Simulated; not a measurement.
# Cs2PdCl4, a composed functional: a self-consistent calculation at fixed positions

Program: an electronic-structure code (development build), plane waves with its own PAW datasets. The cell is strained, with displaced atoms. It was generated, and needn't be a real material.

## Input

Lengths are in Å, energies in eV and positions fractional. Keys for the starting density, mixing and convergence are left out.

```yaml
crystal:
  lattice:
    - [7.580312, 0.117888, 0.060833]
    - [0.117888, 7.712118, 0.07291]
    - [0.038384, 0.046005, 4.583398]
  atoms:
    - { symbol: Cs, position: [0.023657, 0.514967, 0.391388] }
    - { symbol: Cs, position: [0.503758, 0.97091, 0.48817] }
    - { symbol: Pd, position: [0.960734, 0.014935, 0.001538] }
    - { symbol: Cl, position: [0.248291, 0.212755, 0.027644] }
    - { symbol: Cl, position: [0.767813, 0.242387, 0.98887] }
    - { symbol: Cl, position: [0.751305, 0.775986, 0.035875] }
    - { symbol: Cl, position: [0.218207, 0.788777, 0.030073] }
kpoints:
  mp_grid: { grid: [1, 1, 2], shift: [0, 0, 0] }
magnetization:
  spin_polarized: false
scf:
  occupations: { method: cold, width: 0.0312 }
hamiltonian:
  pseudopotentials: { kind: paw }
  xc: { exchange: pbe, correlation: pbe, exx: { coeff: 0.21 } }
basis:
  ecutwfc: 420
```

## Result

The hybrid ran on the mesh above. Its free energy and density were then corrected to a 3×3×4 mesh, by adding the change that a PBE run showed between the two meshes.

- Free energy: -22652.7846 eV per cell, -3236.1121 eV per atom (its zero depends on the PAW datasets)
- Valence electrons: 64
- k-points at the start of the run: 2
- Spin: not polarised

Electrons near each atom are the smooth valence density's integral over a sphere (radii in Å: Cs 1.40, Pd 1.40, Cl 1.28). The spheres may overlap, only waves up to 11 Å⁻¹ are summed, and the values aren't ionic charges.

| Atom | Electrons |
|---|---|
| Cs 1 | 6.70 |
| Cs 2 | 6.70 |
| Pd 3 | 17.04 |
| Cl 4 | 6.16 |
| Cl 5 | 6.26 |
| Cl 6 | 6.21 |
| Cl 7 | 6.20 |

Long-wave Fourier components of the smooth valence density, as its integral over the cell times exp(-iG·r), in electrons:

| h k l | d, Å | Re | Im |
|---|---|---|---|
| 0 1 0 | 7.708 | 20.9 | 0.35 |
| 1 0 0 | 7.577 | 18.1 | 3.15 |
| 1 1 0 | 5.488 | 3.33 | 1.84 |
| 1 -1 0 | 5.323 | 2.85 | 4.77 |
| 0 0 1 | 4.582 | 25.9 | -6.67 |
| 0 1 1 | 3.972 | 17.7 | -0.76 |
| 1 0 1 | 3.949 | 14.5 | 0.93 |
| 0 1 -1 | 3.906 | 14.0 | -4.40 |
| 1 0 -1 | 3.894 | 17.1 | 6.57 |
| 0 2 0 | 3.854 | 4.45 | -0.60 |
| 2 0 0 | 3.788 | 2.40 | 4.10 |
| 1 1 1 | 3.562 | 20.6 | 4.93 |
| 1 2 0 | 3.478 | 10.5 | -2.24 |
| 1 -1 -1 | 3.476 | 19.2 | 0.55 |

This state isn't known to be the ground state.
